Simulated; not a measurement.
# Sb2Li6Cd2S2, a composed functional: a self-consistent calculation at fixed positions

Program: an electronic-structure code (development build), plane waves with its own PAW datasets. The cell is a stack of two films. It was generated, and needn't be a real material.

## Input

Lengths are in Å, energies in eV and positions fractional. Keys for the starting density, mixing and convergence are left out.

```yaml
crystal:
  lattice:
    - [4.258203, 0.022605, 0.120798]
    - [-2.148676, -3.728606, -0.019382]
    - [0.445183, -0.174549, 15.608177]
  atoms:
    - { symbol: Sb, position: [0.997077, 0.621375, 0.148072] }
    - { symbol: Sb, position: [0.684449, 0.98157, 0.42807] }
    - { symbol: Li, position: [0.336745, 0.298659, 0.142912] }
    - { symbol: Li, position: [0.33667, 0.30741, 0.433839] }
    - { symbol: Li, position: [0.067717, 0.641856, 0.339027] }
    - { symbol: Li, position: [0.74288, 0.016856, 0.047625] }
    - { symbol: Li, position: [0.025624, 0.635353, 0.524633] }
    - { symbol: Li, position: [0.674533, 0.950051, 0.230919] }
    - { symbol: Cd, position: [0.655459, 0.435844, 0.89321] }
    - { symbol: Cd, position: [0.345724, 0.803997, 0.718876] }
    - { symbol: S, position: [0.632062, 0.451713, 0.679565] }
    - { symbol: S, position: [0.275942, 0.754841, 0.860873] }
kpoints:
  mp_grid: { grid: [5, 5, 2], shift: [0.0, 0.5, 0.0] }
magnetization:
  spin_polarized: false
scf:
  occupations: { method: fermi_dirac, width: 0.0227 }
  lower_state_search: "off"
hamiltonian:
  pseudopotentials: { kind: paw }
  xc:
    exchange: { pbe: { weight: 1.0, kappa: 0.672, mu: 0.1069 } }
    correlation: lyp
basis:
  ecutwfc: 420
```

## Result

- Free energy: -32045.4944 eV per cell, -2670.4579 eV per atom (its zero depends on the PAW datasets)
- Energy extrapolated to zero smearing: -32045.4914 eV per cell
- Valence electrons: 100
- k-points at the start of the run: 26
- Spin: not polarised

Electrons near each atom are the smooth valence density's integral over a sphere (radii in Å: Sb 1.40, Li 1.40, Cd 1.40, S 1.32). The spheres may overlap, only waves up to 11 Å⁻¹ are summed, and the values aren't ionic charges.

| Atom | Electrons |
|---|---|
| Sb 1 | 13.35 |
| Sb 2 | 13.34 |
| Li 3 | 3.18 |
| Li 4 | 3.17 |
| Li 5 | 2.70 |
| Li 6 | 2.55 |
| Li 7 | 2.59 |
| Li 8 | 2.74 |
| Cd 9 | 18.78 |
| Cd 10 | 18.99 |
| S 11 | 5.32 |
| S 12 | 5.54 |

Long-wave Fourier components of the smooth valence density, as its integral over the cell times exp(-iG·r), in electrons:

| h k l | d, Å | Re | Im |
|---|---|---|---|
| 0 0 1 | 15.586 | 6.18 | 13.8 |
| 0 0 2 | 7.793 | -10.6 | 8.51 |
| 0 0 3 | 5.195 | -13.8 | -16.4 |
| 0 0 4 | 3.897 | -18.0 | 35.9 |
| 0 1 0 | 3.716 | -9.45 | 18.9 |
| 1 -1 0 | 3.710 | -24.3 | -10.2 |
| 1 0 0 | 3.673 | -13.0 | 8.10 |
| 1 -1 1 | 3.641 | 9.96 | -27.2 |
| 0 1 1 | 3.634 | -25.9 | -9.41 |
| 1 0 1 | 3.624 | 11.4 | -17.8 |
| 0 1 -1 | 3.597 | -13.2 | 2.56 |
| 1 -1 -1 | 3.578 | -5.69 | -12.7 |
| 1 0 -1 | 3.528 | -5.82 | 25.1 |
| 1 0 2 | 3.403 | -13.0 | 2.90 |

This state isn't known to be the ground state.
